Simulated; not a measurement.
# Sb2Zn2Br2Cl4, r2SCAN: a self-consistent calculation at fixed positions

Program: an electronic-structure code (development build), plane waves with its own PAW datasets. The cell is a known structure type with other elements put in, at an estimated volume. It was generated, and needn't be a real material.

## Input

Lengths are in Å, energies in eV and positions fractional. Keys for the starting density, mixing and convergence are left out.

```yaml
crystal:
  lattice:
    - [0.0, 3.962487, 0.0]
    - [6.520817, -1.981244, 0.0]
    - [0.188649, 0.0, -9.73656]
  atoms:
    - { symbol: Sb, position: [0.28673, 0.57346, 0.31185] }
    - { symbol: Sb, position: [0.71327, 0.42654, 0.68815] }
    - { symbol: Zn, position: [0.0, 0.0, 0.0] }
    - { symbol: Zn, position: [0.0, 0.0, 0.5] }
    - { symbol: Br, position: [0.36487, 0.72974, 0.92411] }
    - { symbol: Br, position: [0.63513, 0.27026, 0.07589] }
    - { symbol: Cl, position: [0.35424, 0.70848, 0.54971] }
    - { symbol: Cl, position: [0.64576, 0.29152, 0.45029] }
    - { symbol: Cl, position: [0.91539, 0.83078, 0.25877] }
    - { symbol: Cl, position: [0.08461, 0.16922, 0.74123] }
kpoints:
  mp_grid: { grid: [5, 3, 2], shift: [0.0, 0.0, 0.5] }
magnetization:
  spin_polarized: false
scf:
  occupations: { method: fermi_dirac }
  lower_state_search: "off"
hamiltonian:
  pseudopotentials: { kind: paw }
  xc: r2scan
basis:
  ecutwfc: 500
```

## Result

- Free energy: -29571.3308 eV per cell, -2957.1331 eV per atom (its zero depends on the PAW datasets)
- Energy extrapolated to zero smearing: -29571.2049 eV per cell
- Valence electrons: 96
- k-points at the start of the run: 15
- Spin: not polarised

Electrons near each atom are the smooth valence density's integral over a sphere (radii in Å: Sb 1.40, Zn 1.40, Br 1.40, Cl 1.28). The spheres may overlap, only waves up to 11 Å⁻¹ are summed, and the values aren't ionic charges.

| Atom | Electrons |
|---|---|
| Sb 1 | 12.88 |
| Sb 2 | 12.88 |
| Zn 3 | 10.77 |
| Zn 4 | 10.97 |
| Br 5 | 6.03 |
| Br 6 | 6.03 |
| Cl 7 | 6.22 |
| Cl 8 | 6.22 |
| Cl 9 | 6.24 |
| Cl 10 | 6.24 |

Long-wave Fourier components of the smooth valence density, as its integral over the cell times exp(-iG·r), in electrons:

| h k l | d, Å | Re | Im |
|---|---|---|---|
| 0 0 1 | 9.737 | -12.3 | 0.00 |
| 0 1 0 | 6.520 | -0.20 | 0.00 |
| 0 1 1 | 5.466 | 21.1 | 0.00 |
| 0 1 -1 | 5.369 | -2.17 | 0.00 |
| 0 0 2 | 4.868 | 7.48 | 0.00 |
| 0 1 2 | 3.938 | 16.3 | 0.00 |
| 0 1 -2 | 3.865 | 34.1 | 0.00 |
| 1 0 0 | 3.791 | 10.9 | 0.00 |
| 1 -1 0 | 3.791 | 10.9 | 0.00 |
| 1 0 1 | 3.540 | -7.29 | 0.00 |
| 1 -1 -1 | 3.540 | -7.29 | 0.00 |
| 1 0 -1 | 3.526 | 10.6 | 0.00 |
| 1 -1 1 | 3.526 | 10.6 | 0.00 |
| 0 2 0 | 3.260 | 11.6 | 0.00 |

This state isn't known to be the ground state.
